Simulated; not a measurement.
# Fe4S16Cr8, r2SCAN: a self-consistent calculation at fixed positions

Program: an electronic-structure code (development build), plane waves with its own PAW datasets. The cell is a crystal's, with a point defect. It was generated, and needn't be a real material.

## Input

Lengths are in Å, energies in eV and positions fractional. Keys for the starting density, mixing and convergence are left out.

```yaml
crystal:
  lattice:
    - [-5.099282, 0.006482, 5.103007]
    - [5.097749, 0.003328, 5.101474]
    - [-0.003155, 10.195174, 0.00981]
  atoms:
    - { symbol: Fe, position: [0.981634, 0.996868, 0.002887] }
    - { symbol: S, position: [0.516582, 0.508252, 0.492582] }
    - { symbol: Fe, position: [0.974216, 0.490293, 0.23998] }
    - { symbol: Fe, position: [0.521272, 0.966343, 0.74926] }
    - { symbol: Cr, position: [0.982773, 0.256597, 0.622254] }
    - { symbol: Cr, position: [0.502488, 0.735736, 0.135007] }
    - { symbol: Cr, position: [0.257867, 0.51907, 0.871369] }
    - { symbol: Cr, position: [0.742257, 0.012079, 0.376126] }
    - { symbol: Cr, position: [0.245419, 0.99715, 0.365764] }
    - { symbol: Cr, position: [0.757654, 0.506, 0.8764] }
    - { symbol: Cr, position: [0.999993, 0.772924, 0.642137] }
    - { symbol: Cr, position: [0.493794, 0.262236, 0.135689] }
    - { symbol: S, position: [0.992004, 0.774932, 0.388214] }
    - { symbol: S, position: [0.478468, 0.255982, 0.887109] }
    - { symbol: S, position: [0.259012, 0.003042, 0.12536] }
    - { symbol: S, position: [0.75924, 0.49974, 0.631792] }
    - { symbol: S, position: [0.235493, 0.49559, 0.125643] }
    - { symbol: S, position: [0.76942, 0.962595, 0.647011] }
    - { symbol: S, position: [0.995244, 0.29379, 0.861611] }
    - { symbol: S, position: [0.51875, 0.76476, 0.364786] }
    - { symbol: S, position: [0.223217, 0.991234, 0.613698] }
    - { symbol: S, position: [0.734853, 0.534054, 0.111271] }
    - { symbol: S, position: [0.008774, 0.716362, 0.868066] }
    - { symbol: Fe, position: [0.474453, 0.222993, 0.380972] }
    - { symbol: S, position: [0.959055, 0.229208, 0.395966] }
    - { symbol: S, position: [0.493519, 0.731974, 0.878864] }
    - { symbol: S, position: [0.231562, 0.499745, 0.636217] }
    - { symbol: S, position: [0.756865, 0.003222, 0.145505] }
kpoints:
  mp_grid: { grid: [3, 3, 2], shift: [0.5, 0.5, 0.0] }
magnetization:
  spin_polarized: false
scf:
  occupations: { method: fermi_dirac }
  lower_state_search: "off"
hamiltonian:
  pseudopotentials: { kind: paw }
  xc: r2scan
basis:
  ecutwfc: 500
```

## Result

- Free energy: -59493.2656 eV per cell, -2124.7595 eV per atom (its zero depends on the PAW datasets)
- Energy extrapolated to zero smearing: -59492.4845 eV per cell
- Valence electrons: 272
- k-points at the start of the run: 10
- Spin: not polarised

Electrons near each atom are the smooth valence density's integral over a sphere (radii in Å: Fe 1.40, S 1.32, Cr 1.40). The spheres may overlap, only waves up to 11 Å⁻¹ are summed, and the values aren't ionic charges.

| Atom | Electrons |
|---|---|
| Fe 1 | 15.46 |
| S 2 | 5.30 |
| Fe 3 | 15.57 |
| Fe 4 | 15.77 |
| Cr 5 | 13.24 |
| Cr 6 | 13.24 |
| Cr 7 | 13.40 |
| Cr 8 | 13.42 |
| Cr 9 | 13.18 |
| Cr 10 | 13.31 |
| Cr 11 | 13.54 |
| Cr 12 | 13.00 |
| S 13 | 5.30 |
| S 14 | 5.25 |
| S 15 | 5.30 |
| S 16 | 5.35 |
| S 17 | 5.34 |
| S 18 | 5.59 |
| S 19 | 5.37 |
| S 20 | 5.39 |
| S 21 | 5.34 |
| S 22 | 5.52 |
| S 23 | 5.49 |
| Fe 24 | 15.54 |
| S 25 | 5.45 |
| S 26 | 5.50 |
| S 27 | 5.26 |
| S 28 | 5.39 |

Long-wave Fourier components of the smooth valence density, as its integral over the cell times exp(-iG·r), in electrons:

| h k l | d, Å | Re | Im |
|---|---|---|---|
| 0 0 1 | 10.195 | 3.31 | -6.58 |
| 1 0 0 | 7.214 | 2.01 | 6.46 |
| 0 1 0 | 7.212 | 9.97 | -3.40 |
| 1 0 1 | 5.894 | -9.90 | 17.7 |
| 0 1 1 | 5.890 | -37.5 | -0.41 |
| 0 1 -1 | 5.885 | -10.7 | 20.8 |
| 1 0 -1 | 5.884 | -7.69 | -18.3 |
| 1 1 0 | 5.102 | -10.1 | 6.29 |
| 1 -1 0 | 5.098 | -7.41 | -5.29 |
| 0 0 2 | 5.098 | -16.3 | 8.04 |
| 1 1 1 | 4.566 | 11.3 | -2.15 |
| 1 -1 1 | 4.561 | -2.33 | 4.53 |
| 1 1 -1 | 4.559 | 5.73 | -5.93 |
| 1 -1 -1 | 4.559 | 22.0 | 9.12 |

This state isn't known to be the ground state.
